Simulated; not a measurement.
# Tm2Ga6, PBEsol: a self-consistent calculation at fixed positions

Program: an electronic-structure code (development build), plane waves with its own PAW datasets. The cell is a slab in vacuum. It was generated, and needn't be a real material.

## Input

Lengths are in Å, energies in eV and positions fractional. Keys for the starting density, mixing and convergence are left out.

```yaml
crystal:
  lattice:
    - [4.199337, 0.0, 0.0]
    - [-0.130823, -4.213481, 0.0]
    - [0.0, 0.0, 23.45656758]
  atoms:
    - { symbol: Tm, position: [0.993135, 0.942048, 0.45431039] }
    - { symbol: Tm, position: [0.927294, 0.901436, 0.63762814] }
    - { symbol: Ga, position: [0.015015, 0.480183, 0.36237186] }
    - { symbol: Ga, position: [0.910847, 0.449112, 0.55028087] }
    - { symbol: Ga, position: [0.462413, 0.472901, 0.45091448] }
    - { symbol: Ga, position: [0.448254, 0.458768, 0.62828247] }
    - { symbol: Ga, position: [0.508391, 7.9e-05, 0.3626401] }
    - { symbol: Ga, position: [0.461794, 0.965267, 0.54466019] }
  symmetry: { detect: false, time_reversal: true }
kpoints:
  mp_grid: { grid: [4, 4, 1], shift: [0.5, 0.5, 0.0] }
magnetization:
  spin_polarized: true
scf:
  occupations: { method: fermi_dirac, width: 0.0488 }
  lower_state_search: "off"
hamiltonian:
  pseudopotentials: { kind: paw }
  xc: pbesol
efield:
  axis: 3
  dipole_correction: true
  amplitude: 0.051
basis:
  ecutwfc: 420
```

## Result

- Free energy: -48051.3881 eV per cell, -6006.4235 eV per atom (its zero depends on the PAW datasets)
- Energy extrapolated to zero smearing: -48051.2970 eV per cell
- Valence electrons: 124
- k-points at the start of the run: 8
- Spin: collinear
- Total spin moment of the cell: about 2.2 μB

Electrons near each atom are the smooth valence density's integral over a sphere (radii in Å: Tm 1.40, Ga 1.40). The spheres may overlap, only waves up to 11 Å⁻¹ are summed, and the values aren't ionic charges. The spin moments are the program's own, from other spheres that don't overlap.

| Atom | Electrons | Spin moment, μB |
|---|---|---|
| Tm 1 | 21.01 | 1.26 |
| Tm 2 | 20.96 | 1.20 |
| Ga 3 | 11.80 | -0.01 |
| Ga 4 | 12.06 | -0.03 |
| Ga 5 | 12.00 | -0.02 |
| Ga 6 | 12.05 | -0.03 |
| Ga 7 | 11.80 | -0.01 |
| Ga 8 | 12.01 | -0.03 |

Long-wave Fourier components of the smooth valence density, as its integral over the cell times exp(-iG·r), in electrons:

| h k l | d, Å | Re | Im |
|---|---|---|---|
| 0 0 1 | 23.457 | -99.3 | 4.23 |
| 0 0 2 | 11.728 | 41.9 | -4.48 |
| 0 0 3 | 7.819 | 11.6 | -0.43 |
| 0 0 4 | 5.864 | -32.3 | 8.13 |
| 0 0 5 | 4.691 | 18.1 | -14.4 |
| 0 1 0 | 4.213 | 11.9 | 10.4 |
| 1 0 0 | 4.197 | 13.2 | 5.69 |
| 0 1 1 | 4.147 | -15.1 | -5.99 |
| 0 1 -1 | 4.147 | -4.24 | -9.74 |
| 1 0 1 | 4.132 | -15.8 | -0.89 |
| 1 0 -1 | 4.132 | -4.64 | -7.03 |
| 0 1 2 | 3.965 | 10.5 | 1.33 |
| 0 1 -2 | 3.965 | -1.03 | 2.67 |
| 1 0 2 | 3.952 | 11.4 | -1.99 |

A later search on this cell and these settings reached a state 1.1 meV per atom lower, so the state above isn't the ground state. An open f shell has many self-consistent states, and a run often ends in a higher one.
